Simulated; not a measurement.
# I2Sb2Se4Mn2, r2SCAN: a self-consistent calculation at fixed positions

Program: an electronic-structure code (development build), plane waves with its own PAW datasets. The cell is a slab in vacuum. It was generated, and needn't be a real material.

## Input

Lengths are in Å, energies in eV and positions fractional. Keys for the starting density, mixing and convergence are left out.

```yaml
crystal:
  lattice:
    - [6.8073, 0.0, 0.0]
    - [-1.139135, -3.891536, 0.0]
    - [0.0, 0.0, 20.512164]
  atoms:
    - { symbol: I, position: [0.762574, 0.410867, 0.159126] }
    - { symbol: I, position: [0.300272, 0.655767, 0.221352] }
    - { symbol: Sb, position: [0.621954, 0.281841, 0.349035] }
    - { symbol: Sb, position: [0.390082, 0.7114, 0.031452] }
    - { symbol: Se, position: [0.140466, 0.079244, 0.069704] }
    - { symbol: Se, position: [0.863686, 0.875381, 0.31154] }
    - { symbol: Se, position: [0.743666, 0.337841, 0.472165] }
    - { symbol: Se, position: [0.298149, 0.631296, 0.410384] }
    - { symbol: Mn, position: [0.024353, 0.979416, 0.433821], spin: 4.5 }
    - { symbol: Mn, position: [0.047544, 0.982777, 0.194982], spin: -4.5 }
kpoints:
  mp_grid: { grid: [3, 5, 1], shift: [0.0, 0.5, 0.0] }
magnetization:
  spin_polarized: true
scf:
  occupations: { method: fermi_dirac }
hamiltonian:
  pseudopotentials: { kind: paw }
  xc: r2scan
basis:
  ecutwfc: 500
```

## Result

- Free energy: -57777.5879 eV per cell, -5777.7588 eV per atom (its zero depends on the PAW datasets)
- Energy extrapolated to zero smearing: -57777.5288 eV per cell
- Valence electrons: 158
- k-points at the start of the run: 8
- Spin: collinear
- Total spin moment of the cell: about 0.2 μB

Electrons near each atom are the smooth valence density's integral over a sphere (radii in Å: I 1.40, Sb 1.40, Se 1.40, Mn 1.40). The spheres may overlap, only waves up to 11 Å⁻¹ are summed, and the values aren't ionic charges. The spin moments are the program's own, from other spheres that don't overlap.

| Atom | Electrons | Spin moment, μB |
|---|---|---|
| I 1 | 15.14 | -0.03 |
| I 2 | 15.19 | -0.03 |
| Sb 3 | 12.91 | 0.00 |
| Sb 4 | 12.86 | 0.27 |
| Se 5 | 14.93 | 0.02 |
| Se 6 | 15.09 | -0.01 |
| Se 7 | 14.89 | -0.14 |
| Se 8 | 14.88 | -0.23 |
| Mn 9 | 13.69 | 4.34 |
| Mn 10 | 14.08 | -4.16 |

Long-wave Fourier components of the smooth valence density, as its integral over the cell times exp(-iG·r), in electrons:

| h k l | d, Å | Re | Im |
|---|---|---|---|
| 0 0 1 | 20.512 | -11.3 | -98.1 |
| 0 0 2 | 10.256 | 5.23 | 7.10 |
| 0 0 3 | 6.837 | -9.30 | -36.7 |
| 1 0 0 | 6.533 | 17.3 | -4.30 |
| 1 0 1 | 6.225 | -3.09 | -38.6 |
| 1 0 -1 | 6.225 | -3.33 | -9.20 |
| 1 0 2 | 5.510 | -18.7 | -15.6 |
| 1 0 -2 | 5.510 | 5.81 | -1.72 |
| 0 0 4 | 5.128 | 1.16 | 21.6 |
| 1 0 3 | 4.723 | -27.1 | -10.4 |
| 1 0 -3 | 4.723 | -9.20 | -5.54 |
| 0 0 5 | 4.102 | 21.2 | -22.3 |
| 1 0 4 | 4.034 | 3.03 | 3.31 |
| 1 0 -4 | 4.034 | -5.99 | -21.0 |

This state isn't known to be the ground state.
